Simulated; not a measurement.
# TeNi3O5, r2SCAN: a self-consistent calculation at fixed positions

Program: an electronic-structure code (development build), plane waves with its own PAW datasets. The cell is a crystal's, with a point defect. It was generated, and needn't be a real material.

## Input

Lengths are in Å, energies in eV and positions fractional. Keys for the starting density, mixing and convergence are left out.

```yaml
crystal:
  lattice:
    - [5.149959, -0.070348, 0.006046]
    - [-2.635903, 4.515432, 0.011315]
    - [-2.589855, 1.543469, 4.670617]
  atoms:
    - { symbol: Te, position: [0.165572, 0.82457, 0.496468] }
    - { symbol: Ni, position: [0.672266, 0.346581, 0.93266] }
    - { symbol: Ni, position: [0.309822, 0.621835, 0.013066] }
    - { symbol: O, position: [0.476786, 0.232531, 0.301753] }
    - { symbol: O, position: [0.739227, 0.962132, 0.226005] }
    - { symbol: Ni, position: [0.850547, 0.150966, 0.551422] }
    - { symbol: O, position: [0.537517, 0.733898, 0.781046] }
    - { symbol: O, position: [0.266933, 0.07228, 0.761543] }
    - { symbol: O, position: [0.947064, 0.433692, 0.757015] }
kpoints:
  mp_grid: { grid: [4, 4, 4], shift: [0.5, 0.0, 0.0] }
magnetization:
  spin_polarized: false
scf:
  occupations: { method: cold, width: 0.0518 }
  lower_state_search: "off"
hamiltonian:
  pseudopotentials: { kind: paw }
  xc: r2scan
total_charge: -1
basis:
  ecutwfc: 500
```

## Result

- Free energy: -27354.0001 eV per cell, -3039.3333 eV per atom (its zero depends on the PAW datasets)
- Energy extrapolated to zero smearing: -27354.0000 eV per cell
- Valence electrons: 101
- k-points at the start of the run: 32
- Spin: not polarised

Electrons near each atom are the smooth valence density's integral over a sphere (radii in Å: Te 1.40, Ni 1.38, O 0.95). The spheres may overlap, only waves up to 11 Å⁻¹ are summed, and the values aren't ionic charges.

| Atom | Electrons |
|---|---|
| Te 1 | 14.65 |
| Ni 2 | 18.05 |
| Ni 3 | 18.27 |
| O 4 | 5.73 |
| O 5 | 5.63 |
| Ni 6 | 17.88 |
| O 7 | 5.83 |
| O 8 | 5.71 |
| O 9 | 5.87 |

Long-wave Fourier components of the smooth valence density, as its integral over the cell times exp(-iG·r), in electrons:

| h k l | d, Å | Re | Im |
|---|---|---|---|
| 0 0 1 | 4.669 | 3.67 | 15.3 |
| 1 -1 -1 | 4.301 | -2.73 | 7.28 |
| 0 1 0 | 4.258 | -0.61 | -7.21 |
| 1 0 0 | 4.215 | -4.06 | 3.82 |
| 1 -1 0 | 3.794 | -23.6 | 5.86 |
| 0 1 1 | 3.784 | -25.2 | -2.46 |
| 1 0 -1 | 3.724 | -20.6 | -7.50 |
| 1 -1 -2 | 2.769 | -37.4 | 7.47 |
| 0 1 -1 | 2.750 | -31.6 | 8.64 |
| 1 0 1 | 2.750 | -25.0 | 0.43 |
| 1 -2 -1 | 2.614 | 35.0 | -13.2 |
| 2 -1 -1 | 2.574 | 34.0 | -1.03 |
| 1 1 0 | 2.553 | 36.4 | 1.83 |
| 0 1 2 | 2.382 | -3.66 | -6.26 |

This state isn't known to be the ground state.
